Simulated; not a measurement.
# CrMg7O8, PBE +U: a self-consistent calculation at fixed positions

Program: an electronic-structure code (development build), plane waves with its own PAW datasets. The cell is a crystal's, with a point defect. It was generated, and needn't be a real material.

## Input

Lengths are in Å, energies in eV and positions fractional. Keys for the starting density, mixing and convergence are left out.

```yaml
crystal:
  lattice:
    - [0.0, 4.262633, 4.262633]
    - [4.262633, 0.0, 4.262633]
    - [4.262633, 4.262633, 0.0]
  atoms:
    - { symbol: Cr, position: [0.0, 0.0, 0.0], spin: 4.0 }
    - { symbol: Mg, position: [0.0, 0.0, 0.5] }
    - { symbol: Mg, position: [0.0, 0.5, 0.0] }
    - { symbol: Mg, position: [0.0, 0.5, 0.5] }
    - { symbol: Mg, position: [0.5, 0.0, 0.0] }
    - { symbol: Mg, position: [0.5, 0.0, 0.5] }
    - { symbol: Mg, position: [0.5, 0.5, 0.0] }
    - { symbol: Mg, position: [0.5, 0.5, 0.5] }
    - { symbol: O, position: [0.25, 0.25, 0.25] }
    - { symbol: O, position: [0.24631432, 0.24631432, 0.75368568] }
    - { symbol: O, position: [0.24631432, 0.75368568, 0.24631432] }
    - { symbol: O, position: [0.24631432, 0.75368568, 0.75368568] }
    - { symbol: O, position: [0.75368568, 0.24631432, 0.24631432] }
    - { symbol: O, position: [0.75368568, 0.24631432, 0.75368568] }
    - { symbol: O, position: [0.75368568, 0.75368568, 0.24631432] }
    - { symbol: O, position: [0.75, 0.75, 0.75] }
kpoints:
  mp_grid: { grid: [4, 4, 4], shift: [0.0, 0.0, 0.0] }
magnetization:
  spin_polarized: true
scf:
  occupations: { method: fermi_dirac, width: 0.0234 }
hamiltonian:
  pseudopotentials: { kind: paw }
  xc: pbe
  hubbard:
    projectors: all-electron-ortho-atomic
    sites: [{ species: Cr, l: d, u_eff: 4.36 }]
basis:
  ecutwfc: 420
```

## Result

- Free energy: -21401.7420 eV per cell, -1337.6089 eV per atom (its zero depends on the PAW datasets)
- Energy extrapolated to zero smearing: -21401.7420 eV per cell
- Valence electrons: 132
- k-points at the start of the run: 36 (the crystal's symmetry wasn't imposed)
- Spin: collinear
- Total spin moment of the cell: about 4.0 μB

Electrons near each atom are the smooth valence density's integral over a sphere (radii in Å: Cr 1.40, Mg 1.40, O 0.95). The spheres may overlap, only waves up to 11 Å⁻¹ are summed, and the values aren't ionic charges. The spin moments are the program's own, from other spheres that don't overlap.

| Atom | Electrons | Spin moment, μB |
|---|---|---|
| Cr 1 | 13.63 | 3.15 |
| Mg 2 | 9.59 | 0.00 |
| Mg 3 | 9.59 | 0.00 |
| Mg 4 | 9.59 | 0.00 |
| Mg 5 | 9.59 | 0.00 |
| Mg 6 | 9.59 | 0.00 |
| Mg 7 | 9.59 | 0.00 |
| Mg 8 | 9.47 | 0.01 |
| O 9 | 5.77 | 0.00 |
| O 10 | 5.77 | 0.00 |
| O 11 | 5.78 | 0.03 |
| O 12 | 5.78 | 0.03 |
| O 13 | 5.78 | 0.03 |
| O 14 | 5.78 | 0.03 |
| O 15 | 5.77 | 0.00 |
| O 16 | 5.77 | 0.00 |

Eigenvalues of the Hubbard occupation matrices (spin up; spin down):

- Cr 1 3d: 0.21 0.98 1.00 1.00 1.00; 0.05 0.05 0.05 0.12 0.14

Long-wave Fourier components of the smooth valence density, as its integral over the cell times exp(-iG·r), in electrons:

| h k l | d, Å | Re | Im |
|---|---|---|---|
| 0 0 1 | 4.922 | 4.05 | 0.00 |
| 0 1 0 | 4.922 | 4.05 | 0.00 |
| 1 0 0 | 4.922 | 4.05 | 0.00 |
| 1 1 1 | 4.922 | 4.05 | 0.00 |
| 0 1 1 | 4.263 | 3.02 | 0.00 |
| 1 0 1 | 4.263 | 3.02 | 0.00 |
| 1 1 0 | 4.263 | 3.13 | 0.00 |
| 0 1 -1 | 3.014 | 2.35 | 0.00 |
| 1 0 -1 | 3.014 | 2.35 | 0.00 |
| 1 1 2 | 3.014 | 2.26 | 0.00 |
| 1 2 1 | 3.014 | 2.35 | 0.00 |
| 1 -1 0 | 3.014 | 2.26 | 0.00 |
| 2 1 1 | 3.014 | 2.35 | 0.00 |
| 0 1 2 | 2.571 | 1.63 | 0.00 |

This state isn't known to be the ground state.
